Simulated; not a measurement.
# MgC, BLYP: a self-consistent calculation at fixed positions

Program: an electronic-structure code (development build), plane waves with its own PAW datasets. The cell is a known structure type with other elements put in, then strained and with its atoms displaced. It was generated, and needn't be a real material.

## Input

Lengths are in Å, energies in eV and positions fractional. Keys for the starting density, mixing and convergence are left out.

```yaml
crystal:
  lattice:
    - [3.492364, 0.047136, 0.017394]
    - [0.047136, 3.467521, -0.00721]
    - [0.017394, -0.00721, 3.46238]
  atoms:
    - { symbol: Mg, position: [0.981896, 0.039062, 0.997709] }
    - { symbol: C, position: [0.51966, 0.508538, 0.508104] }
kpoints:
  mp_grid: { grid: [5, 5, 5], shift: [0.0, 0.5, 0.5] }
magnetization:
  spin_polarized: false
scf:
  occupations: { method: cold, width: 0.1 }
  lower_state_search: "off"
hamiltonian:
  pseudopotentials: { kind: paw }
  xc: blyp
basis:
  ecutwfc: 420
```

## Result

- Free energy: -2174.4912 eV per cell, -1087.2456 eV per atom (its zero depends on the PAW datasets)
- Energy extrapolated to zero smearing: -2174.4912 eV per cell
- Valence electrons: 14
- k-points at the start of the run: 63
- Spin: not polarised

Electrons near each atom are the smooth valence density's integral over a sphere (radii in Å: Mg 1.40, C 1.06). The spheres may overlap, only waves up to 11 Å⁻¹ are summed, and the values aren't ionic charges.

| Atom | Electrons |
|---|---|
| Mg 1 | 8.55 |
| C 2 | 3.10 |

Long-wave Fourier components of the smooth valence density, as its integral over the cell times exp(-iG·r), in electrons:

| h k l | d, Å | Re | Im |
|---|---|---|---|
| 1 0 0 | 3.491 | 4.77 | 1.19 |
| 0 1 0 | 3.466 | 4.53 | -1.68 |
| 0 0 1 | 3.462 | 4.75 | 0.25 |
| 1 1 0 | 2.494 | 8.08 | -1.14 |
| 1 0 1 | 2.471 | 8.01 | 0.55 |
| 0 1 -1 | 2.455 | 7.85 | -1.66 |
| 1 0 -1 | 2.446 | 7.98 | 0.53 |
| 0 1 1 | 2.444 | 7.86 | -1.64 |
| 1 -1 0 | 2.427 | 7.54 | 2.15 |
| 1 1 1 | 2.027 | 4.78 | -0.45 |
| 1 1 -1 | 2.020 | 4.74 | -0.72 |
| 1 -1 1 | 1.997 | 4.40 | 2.23 |
| 1 -1 -1 | 1.978 | 4.45 | 1.96 |
| 2 0 0 | 1.746 | 5.77 | 1.03 |

This state isn't known to be the ground state.
